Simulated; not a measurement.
# Cr2Cl4, r2SCAN: a self-consistent calculation at fixed positions

Program: an electronic-structure code (development build), plane waves with its own PAW datasets. The cell is a known structure type with other elements put in, at an estimated volume. It was generated, and needn't be a real material.

## Input

Lengths are in Å, energies in eV and positions fractional. Keys for the starting density, mixing and convergence are left out.

```yaml
crystal:
  lattice:
    - [5.89724503, 0.0, 0.0]
    - [0.0, 5.89724503, 0.0]
    - [0.0, 0.0, 3.87656391]
  atoms:
    - { symbol: Cr, position: [0.0, 0.0, 0.0], spin: 4.0 }
    - { symbol: Cr, position: [0.5, 0.5, 0.5], spin: -4.0 }
    - { symbol: Cl, position: [0.304, 0.304, 0.0] }
    - { symbol: Cl, position: [0.696, 0.696, 0.0] }
    - { symbol: Cl, position: [0.804, 0.196, 0.5] }
    - { symbol: Cl, position: [0.196, 0.804, 0.5] }
kpoints:
  mp_grid: { grid: [3, 3, 5], shift: [0.5, 0.5, 0.0] }
magnetization:
  spin_polarized: true
scf:
  occupations: { method: fermi_dirac }
hamiltonian:
  pseudopotentials: { kind: paw }
  xc: r2scan
basis:
  ecutwfc: 500
```

## Result

- Free energy: -11107.5712 eV per cell, -1851.2619 eV per atom (its zero depends on the PAW datasets)
- Energy extrapolated to zero smearing: -11107.5249 eV per cell
- Valence electrons: 56
- k-points at the start of the run: 12
- Spin: collinear
- Total spin moment of the cell: about -8.0 μB

Electrons near each atom are the smooth valence density's integral over a sphere (radii in Å: Cr 1.40, Cl 1.28). The spheres may overlap, only waves up to 11 Å⁻¹ are summed, and the values aren't ionic charges. The spin moments are the program's own, from other spheres that don't overlap.

| Atom | Electrons | Spin moment, μB |
|---|---|---|
| Cr 1 | 12.88 | -3.60 |
| Cr 2 | 12.88 | -3.60 |
| Cl 3 | 6.26 | 0.02 |
| Cl 4 | 6.26 | 0.02 |
| Cl 5 | 6.26 | 0.02 |
| Cl 6 | 6.26 | 0.02 |

Long-wave Fourier components of the smooth valence density, as the integral over the cell of the density times exp(-iG·r), in electrons:

| h k l | d, Å | Re | Im |
|---|---|---|---|
| 1 1 0 | 4.170 | 24.0 | 0.00 |
| 1 -1 0 | 4.170 | 24.0 | 0.00 |
| 0 1 1 | 3.239 | 14.4 | 0.00 |
| 0 1 -1 | 3.239 | 14.4 | 0.00 |
| 1 0 1 | 3.239 | 14.4 | 0.00 |
| 1 0 -1 | 3.239 | 14.4 | 0.00 |
| 0 2 0 | 2.949 | 7.96 | 0.00 |
| 2 0 0 | 2.949 | 7.96 | 0.00 |
| 1 1 1 | 2.839 | -11.5 | 0.00 |
| 1 1 -1 | 2.839 | -11.5 | 0.00 |
| 1 -1 1 | 2.839 | 11.5 | 0.00 |
| 1 -1 -1 | 2.839 | 11.5 | 0.00 |
| 1 2 0 | 2.637 | 6.75 | 0.00 |
| 1 -2 0 | 2.637 | -6.75 | 0.00 |

This state isn't known to be the ground state.
